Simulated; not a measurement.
# Se4Bi8O8Cl, PBE: a self-consistent calculation at fixed positions

Program: an electronic-structure code (development build), plane waves with its own PAW datasets. The cell is a crystal's, with a point defect. It was generated, and needn't be a real material.

## Input

Lengths are in Å, energies in eV and positions fractional. Keys for the starting density, mixing and convergence are left out.

```yaml
crystal:
  lattice:
    - [1.979384, 1.895934, 6.181507]
    - [7.861111, -0.049474, 0.033739]
    - [1.901697, 5.968659, -6.246235]
  atoms:
    - { symbol: Se, position: [6.4e-05, 0.009009, 0.99778] }
    - { symbol: Se, position: [0.992254, 0.502235, 0.992992] }
    - { symbol: Se, position: [0.509388, 0.238671, 0.505382] }
    - { symbol: Se, position: [0.492511, 0.74684, 0.499677] }
    - { symbol: Bi, position: [0.025753, 0.172403, 0.318216] }
    - { symbol: Bi, position: [0.021693, 0.666268, 0.319214] }
    - { symbol: Bi, position: [0.528377, 0.410322, 0.818536] }
    - { symbol: Bi, position: [0.539825, 0.912526, 0.825654] }
    - { symbol: Bi, position: [0.471424, 0.084117, 0.176987] }
    - { symbol: Bi, position: [0.465391, 0.582273, 0.171245] }
    - { symbol: Bi, position: [0.958991, 0.339834, 0.670627] }
    - { symbol: Bi, position: [0.961583, 0.842037, 0.672501] }
    - { symbol: O, position: [0.248058, 0.368746, 0.246399] }
    - { symbol: O, position: [0.249489, 0.878005, 0.251008] }
    - { symbol: O, position: [0.753448, 0.124912, 0.746191] }
    - { symbol: O, position: [0.747187, 0.634645, 0.748817] }
    - { symbol: O, position: [0.991947, 0.261874, 0.000719] }
    - { symbol: O, position: [0.996781, 0.755437, 0.005139] }
    - { symbol: O, position: [0.498667, 0.99843, 0.49816] }
    - { symbol: O, position: [0.504774, 0.497169, 0.501269] }
    - { symbol: Cl, position: [0.193378, 0.847963, 0.527175] }
kpoints:
  mp_grid: { grid: [3, 3, 3], shift: [0.0, 0.0, 0.5] }
magnetization:
  spin_polarized: false
scf:
  occupations: { method: fermi_dirac }
  lower_state_search: "off"
hamiltonian:
  pseudopotentials: { kind: paw }
  xc: pbe
basis:
  ecutwfc: 420
```

## Result

- Free energy: -126641.0242 eV per cell, -6030.5250 eV per atom (its zero depends on the PAW datasets)
- Energy extrapolated to zero smearing: -126640.8805 eV per cell
- Valence electrons: 239
- k-points at the start of the run: 14
- Spin: not polarised

Electrons near each atom are the smooth valence density's integral over a sphere (radii in Å: Se 1.40, Bi 1.40, O 0.95, Cl 1.28). The spheres may overlap, only waves up to 11 Å⁻¹ are summed, and the values aren't ionic charges.

| Atom | Electrons |
|---|---|
| Se 1 | 15.46 |
| Se 2 | 15.63 |
| Se 3 | 15.57 |
| Se 4 | 15.89 |
| Bi 5 | 12.72 |
| Bi 6 | 12.64 |
| Bi 7 | 12.64 |
| Bi 8 | 12.63 |
| Bi 9 | 12.60 |
| Bi 10 | 12.60 |
| Bi 11 | 12.62 |
| Bi 12 | 12.76 |
| O 13 | 5.65 |
| O 14 | 5.69 |
| O 15 | 5.72 |
| O 16 | 5.70 |
| O 17 | 5.72 |
| O 18 | 5.66 |
| O 19 | 5.71 |
| O 20 | 5.68 |
| Cl 21 | 6.78 |

Long-wave Fourier components of the smooth valence density, as its integral over the cell times exp(-iG·r), in electrons:

| h k l | d, Å | Re | Im |
|---|---|---|---|
| 0 0 1 | 7.561 | -5.98 | 1.68 |
| 0 1 0 | 6.983 | 4.19 | 3.64 |
| 0 1 1 | 6.449 | -4.97 | -4.41 |
| 1 0 -1 | 6.192 | 72.7 | 5.39 |
| 1 1 0 | 5.713 | 5.23 | -1.78 |
| 1 0 0 | 5.646 | 2.15 | -1.19 |
| 1 1 -1 | 5.044 | -4.94 | -0.74 |
| 0 1 -1 | 4.387 | -2.96 | -4.21 |
| 1 -1 -1 | 4.309 | 4.23 | 4.49 |
| 1 0 -2 | 4.235 | 2.87 | -4.87 |
| 1 1 1 | 4.190 | -6.26 | 2.11 |
| 0 1 2 | 3.998 | 2.72 | 2.98 |
| 1 -1 -2 | 3.790 | -3.22 | -2.93 |
| 0 0 2 | 3.780 | 6.79 | -3.56 |

This state isn't known to be the ground state.
